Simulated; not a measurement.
# Au6S6O4, a composed functional: a self-consistent calculation at fixed positions

Program: an electronic-structure code (development build), plane waves with its own PAW datasets. The cell is a known structure type with other elements put in, then strained and with its atoms displaced. It was generated, and needn't be a real material.

## Input

Lengths are in Å, energies in eV and positions fractional. Keys for the starting density, mixing and convergence are left out.

```yaml
crystal:
  lattice:
    - [0.060122, 3.75105, -0.082761]
    - [3.553953, 0.060122, 0.015811]
    - [1.724769, 2.336208, -20.100157]
  atoms:
    - { symbol: Au, position: [0.030641, 0.074979, 0.885559] }
    - { symbol: Au, position: [0.920685, 0.935922, 0.114659] }
    - { symbol: Au, position: [0.184121, 0.193523, 0.580091] }
    - { symbol: Au, position: [0.763216, 0.756625, 0.413488] }
    - { symbol: Au, position: [0.386796, 0.362483, 0.238463] }
    - { symbol: Au, position: [0.570918, 0.588292, 0.776188] }
    - { symbol: S, position: [0.148923, 0.169669, 0.699625] }
    - { symbol: S, position: [0.893504, 0.875864, 0.29004] }
    - { symbol: S, position: [0.281316, 0.239014, 0.420887] }
    - { symbol: S, position: [0.736002, 0.682504, 0.571424] }
    - { symbol: S, position: [0.466583, 0.485661, 0.042647] }
    - { symbol: S, position: [0.498912, 0.49698, 0.953926] }
    - { symbol: O, position: [0.600697, 0.080179, 0.831956] }
    - { symbol: O, position: [0.085924, 0.591209, 0.823875] }
    - { symbol: O, position: [0.399561, 0.920753, 0.173082] }
    - { symbol: O, position: [0.926565, 0.411407, 0.173656] }
kpoints:
  mp_grid: { grid: [5, 5, 1], shift: [0.5, 0.5, 0.5] }
magnetization:
  spin_polarized: false
scf:
  occupations: { method: fermi_dirac, width: 0.0377 }
  lower_state_search: "off"
hamiltonian:
  pseudopotentials: { kind: paw }
  xc: { exchange: { b88: 0.1, rpbe: 0.9 }, correlation: lda }
basis:
  ecutwfc: 420
```

## Result

- Free energy: -87374.7179 eV per cell, -5460.9199 eV per atom (its zero depends on the PAW datasets)
- Energy extrapolated to zero smearing: -87374.6771 eV per cell
- Valence electrons: 174
- k-points at the start of the run: 13
- Spin: not polarised

Electrons near each atom are the smooth valence density's integral over a sphere (radii in Å: Au 1.40, S 1.32, O 0.95). The spheres may overlap, only waves up to 11 Å⁻¹ are summed, and the values aren't ionic charges.

| Atom | Electrons |
|---|---|
| Au 1 | 17.91 |
| Au 2 | 17.81 |
| Au 3 | 17.83 |
| Au 4 | 17.79 |
| Au 5 | 17.75 |
| Au 6 | 17.96 |
| S 7 | 5.13 |
| S 8 | 5.16 |
| S 9 | 5.28 |
| S 10 | 5.29 |
| S 11 | 5.73 |
| S 12 | 5.75 |
| O 13 | 5.67 |
| O 14 | 5.69 |
| O 15 | 5.58 |
| O 16 | 5.58 |

Long-wave Fourier components of the smooth valence density, as its integral over the cell times exp(-iG·r), in electrons:

| h k l | d, Å | Re | Im |
|---|---|---|---|
| 0 0 1 | 20.052 | 8.79 | -1.17 |
| 0 0 2 | 10.026 | -18.8 | 3.93 |
| 0 0 3 | 6.684 | -40.2 | 2.77 |
| 0 0 4 | 5.013 | -21.5 | -5.62 |
| 0 0 5 | 4.010 | 26.7 | -1.75 |
| 1 0 1 | 3.746 | 8.64 | 2.56 |
| 1 0 0 | 3.716 | 7.07 | 0.32 |
| 1 0 2 | 3.650 | 2.35 | -1.56 |
| 1 0 -1 | 3.567 | -0.95 | 1.43 |
| 0 1 0 | 3.542 | 5.94 | -4.30 |
| 0 1 1 | 3.536 | 9.92 | -2.95 |
| 1 0 3 | 3.453 | 27.8 | 3.57 |
| 0 1 -1 | 3.442 | 0.54 | 1.74 |
| 0 1 2 | 3.425 | 2.87 | -1.91 |

This state isn't known to be the ground state.
